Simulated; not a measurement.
# EuMn2Ge2, r2SCAN +U with spin-orbit coupling: a self-consistent calculation at fixed positions

Program: an electronic-structure code (development build), plane waves with its own PAW datasets. The cell is a known structure type with other elements put in, at an estimated volume. It was generated, and needn't be a real material.

## Input

Lengths are in Å, energies in eV and positions fractional. Keys for the starting density, mixing and convergence are left out.

```yaml
crystal:
  lattice:
    - [0.0, 4.244975, 0.0]
    - [4.244975, 0.0, 0.0]
    - [2.122488, 2.122488, -4.941754]
  atoms:
    - { symbol: Eu, position: [0.0, 0.0, 0.0], spin: 7, spin_axis: [0.36709, 0.36709, -0.85469] }
    - { symbol: Mn, position: [0.75, 0.25, 0.5], spin: -4.5, spin_axis: [0.36709, 0.36709, -0.85469] }
    - { symbol: Mn, position: [0.25, 0.75, 0.5], spin: 4.5, spin_axis: [0.36709, 0.36709, -0.85469] }
    - { symbol: Ge, position: [0.371, 0.371, 0.258] }
    - { symbol: Ge, position: [0.629, 0.629, 0.742] }
kpoints:
  mp_grid: { grid: [5, 5, 4], shift: [0.5, 0.5, 0.0] }
magnetization:
  noncollinear: true
  spin_orbit: true
scf:
  occupations: { method: fermi_dirac }
hamiltonian:
  pseudopotentials: { kind: paw_fr }
  xc: r2scan
  hubbard:
    projectors: all-electron-ortho-atomic
    sites:
      - { species: Eu, l: f, u_eff: 3.9 }
      - { species: Mn, l: d, u_eff: 6.76 }
basis:
  ecutwfc: 500
```

## Result

- Free energy: -25165.6704 eV per cell, -5033.1341 eV per atom (its zero depends on the PAW datasets)
- Energy extrapolated to zero smearing: -25165.6581 eV per cell
- Valence electrons: 75
- k-points at the start of the run: 60
- Spin: spinor wavefunctions
- Total spin moment of the cell: about (2.6, 2.6, -6.0) μB

Electrons near each atom are the smooth valence density's integral over a sphere (radii in Å: Eu 1.40, Mn 1.40, Ge 1.40). The spheres may overlap, only waves up to 11 Å⁻¹ are summed, and the values aren't ionic charges. The spin moments are the program's own, under a smooth weight round each atom that overlaps its neighbours', so an atom can show some of a neighbour's spin and they needn't add up to the total.

| Atom | Electrons | Spin moment (x, y, z), μB |
|---|---|---|
| Eu 1 | 14.92 | 2.39, 2.39, -5.57 |
| Mn 2 | 14.47 | -1.52, -1.52, 3.54 |
| Mn 3 | 14.47 | 1.51, 1.51, -3.52 |
| Ge 4 | 13.55 | -0.01, -0.01, 0.03 |
| Ge 5 | 13.55 | -0.01, -0.01, 0.03 |

Eigenvalues of the Hubbard occupation matrices (spin and orbital together):

- Eu 1 4f: 0.00 0.00 0.00 0.00 0.00 0.00 0.01 0.98 0.99 0.99 0.99 0.99 0.99 0.99
- Mn 2 3d: 0.04 0.07 0.08 0.08 0.09 0.97 0.98 0.98 0.99 0.99
- Mn 3 3d: 0.03 0.08 0.08 0.09 0.09 0.97 0.98 0.98 0.99 0.99

Long-wave Fourier components of the smooth valence density, as its integral over the cell times exp(-iG·r), in electrons:

| h k l | d, Å | Re | Im |
|---|---|---|---|
| 0 0 1 | 4.942 | -13.4 | 0.00 |
| 0 1 1 | 3.900 | -3.46 | 0.00 |
| 1 0 1 | 3.900 | -3.46 | 0.00 |
| 0 1 0 | 3.900 | -3.46 | 0.00 |
| 1 0 0 | 3.900 | -3.46 | 0.00 |
| 1 -1 0 | 3.002 | 8.59 | 0.00 |
| 1 1 1 | 3.002 | 8.60 | 0.00 |
| 0 1 2 | 2.603 | 22.2 | 0.01 |
| 1 0 2 | 2.603 | 22.2 | -0.01 |
| 0 1 -1 | 2.603 | 22.2 | -0.01 |
| 1 0 -1 | 2.603 | 22.2 | 0.01 |
| 1 1 2 | 2.566 | 26.1 | 0.00 |
| 1 -1 1 | 2.566 | 26.1 | 0.00 |
| 1 -1 -1 | 2.566 | 26.1 | 0.00 |

This state isn't known to be the ground state.
